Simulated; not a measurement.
# DyRu3B2, PBE: a self-consistent calculation at fixed positions

Program: an electronic-structure code (development build), plane waves with its own PAW datasets. The cell is strained, with displaced atoms. It was generated, and needn't be a real material.

## Input

Lengths are in Å, energies in eV and positions fractional. Keys for the starting density, mixing and convergence are left out.

```yaml
crystal:
  lattice:
    - [5.458752, -0.020422, 0.041626]
    - [-2.747062, 4.687596, -0.032377]
    - [0.02285, -0.00733, 2.985516]
  atoms:
    - { symbol: Dy, position: [0.986387, 0.992375, 0.945932] }
    - { symbol: Ru, position: [0.476681, 0.985537, 0.500956] }
    - { symbol: Ru, position: [0.524106, 0.475365, 0.511587] }
    - { symbol: Ru, position: [0.012583, 0.511052, 0.473581] }
    - { symbol: B, position: [0.329673, 0.667931, 0.020932] }
    - { symbol: B, position: [0.666778, 0.33196, 0.01185] }
kpoints:
  mp_grid: { grid: [4, 4, 6], shift: [0.0, 0.5, 0.0] }
magnetization:
  spin_polarized: true
scf:
  occupations: { method: fermi_dirac }
hamiltonian:
  pseudopotentials: { kind: paw }
  xc: pbe
basis:
  ecutwfc: 420
```

## Result

- Free energy: -28555.1194 eV per cell, -4759.1866 eV per atom (its zero depends on the PAW datasets)
- Energy extrapolated to zero smearing: -28555.0076 eV per cell
- Valence electrons: 74
- k-points at the start of the run: 48
- Spin: collinear
- Total spin moment of the cell: about 4.9 μB

Electrons near each atom are the smooth valence density's integral over a sphere (radii in Å: Dy 1.40, Ru 1.40, B 1.15). The spheres may overlap, only waves up to 11 Å⁻¹ are summed, and the values aren't ionic charges. The spin moments are the program's own, from other spheres that don't overlap.

| Atom | Electrons | Spin moment, μB |
|---|---|---|
| Dy 1 | 17.96 | 4.77 |
| Ru 2 | 15.70 | 0.01 |
| Ru 3 | 15.70 | 0.02 |
| Ru 4 | 15.70 | 0.03 |
| B 5 | 3.28 | 0.00 |
| B 6 | 3.44 | 0.00 |

Long-wave Fourier components of the smooth valence density, as its integral over the cell times exp(-iG·r), in electrons:

| h k l | d, Å | Re | Im |
|---|---|---|---|
| 1 -1 0 | 4.730 | 0.34 | -3.93 |
| 1 0 0 | 4.699 | 1.25 | 0.41 |
| 0 1 0 | 4.677 | 1.16 | 0.85 |
| 0 0 1 | 2.985 | -14.1 | 3.04 |
| 2 -1 0 | 2.729 | 5.79 | 8.02 |
| 1 -2 0 | 2.716 | 5.99 | 4.74 |
| 1 1 0 | 2.699 | 5.28 | 0.84 |
| 1 -1 1 | 2.542 | 17.8 | 8.88 |
| 1 0 1 | 2.532 | 16.8 | 3.27 |
| 0 1 -1 | 2.522 | 17.0 | -4.14 |
| 0 1 1 | 2.511 | 17.1 | 4.98 |
| 1 0 -1 | 2.508 | 17.7 | -0.31 |
| 1 -1 -1 | 2.507 | 17.3 | -2.44 |
| 2 -2 0 | 2.365 | 30.2 | -2.97 |

This state isn't known to be the ground state. An open f shell has many self-consistent states, and a run often ends in a higher one.
